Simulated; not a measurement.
# Rh3Ca3Pb3, PBE: a self-consistent calculation at fixed positions

Program: an electronic-structure code (development build), plane waves with its own PAW datasets. The cell is a known structure type with other elements put in, then strained and with its atoms displaced. It was generated, and needn't be a real material.

## Input

Lengths are in Å, energies in eV and positions fractional. Keys for the starting density, mixing and convergence are left out.

```yaml
crystal:
  lattice:
    - [8.11155, -0.058748, 0.006043]
    - [-4.106653, 6.9725, -0.215065]
    - [0.002991, -0.12119, 3.878093]
  atoms:
    - { symbol: Rh, position: [0.318771, 0.65738, 0.036677] }
    - { symbol: Rh, position: [0.665764, 0.344855, 0.016701] }
    - { symbol: Ca, position: [0.598896, 0.993958, 0.485605] }
    - { symbol: Ca, position: [0.395674, 0.388945, 0.50724] }
    - { symbol: Ca, position: [0.000981, 0.610141, 0.497282] }
    - { symbol: Pb, position: [0.259825, 0.995011, 0.008452] }
    - { symbol: Pb, position: [0.742576, 0.740149, 0.991766] }
    - { symbol: Pb, position: [0.99599, 0.245243, 0.001683] }
    - { symbol: Rh, position: [0.001984, 0.000989, 0.511899] }
kpoints:
  mp_grid: { grid: [3, 3, 5], shift: [0.0, 0.0, 0.0] }
magnetization:
  spin_polarized: false
scf:
  occupations: { method: fermi_dirac }
  lower_state_search: "off"
hamiltonian:
  pseudopotentials: { kind: paw }
  xc: pbe
basis:
  ecutwfc: 420
```

## Result

- Free energy: -60381.6836 eV per cell, -6709.0760 eV per atom (its zero depends on the PAW datasets)
- Energy extrapolated to zero smearing: -60381.5798 eV per cell
- Valence electrons: 123
- k-points at the start of the run: 23
- Spin: not polarised

Electrons near each atom are the smooth valence density's integral over a sphere (radii in Å: Rh 1.40, Ca 1.40, Pb 1.40). The spheres may overlap, only waves up to 11 Å⁻¹ are summed, and the values aren't ionic charges.

| Atom | Electrons |
|---|---|
| Rh 1 | 16.05 |
| Rh 2 | 16.05 |
| Ca 3 | 8.45 |
| Ca 4 | 8.47 |
| Ca 5 | 8.48 |
| Pb 6 | 12.09 |
| Pb 7 | 12.09 |
| Pb 8 | 12.09 |
| Rh 9 | 16.26 |

Long-wave Fourier components of the smooth valence density, as its integral over the cell times exp(-iG·r), in electrons:

| h k l | d, Å | Re | Im |
|---|---|---|---|
| 1 -1 0 | 7.046 | 6.86 | -1.63 |
| 1 0 0 | 6.957 | 6.79 | -0.88 |
| 0 1 0 | 6.933 | 5.39 | 0.68 |
| 2 -1 0 | 4.055 | 20.2 | 8.34 |
| 1 -2 0 | 4.041 | 18.6 | -1.27 |
| 1 1 0 | 3.991 | 20.2 | -4.40 |
| 0 0 1 | 3.873 | 20.2 | -3.86 |
| 2 -2 0 | 3.523 | -0.34 | -0.64 |
| 2 0 0 | 3.479 | -0.35 | -0.90 |
| 0 1 -1 | 3.473 | -14.4 | -1.94 |
| 0 2 0 | 3.466 | 2.70 | -0.57 |
| 1 -1 1 | 3.441 | -10.8 | 3.74 |
| 1 0 -1 | 3.428 | -9.65 | -2.41 |
| 1 -1 -1 | 3.349 | -12.8 | -4.55 |

This state isn't known to be the ground state.
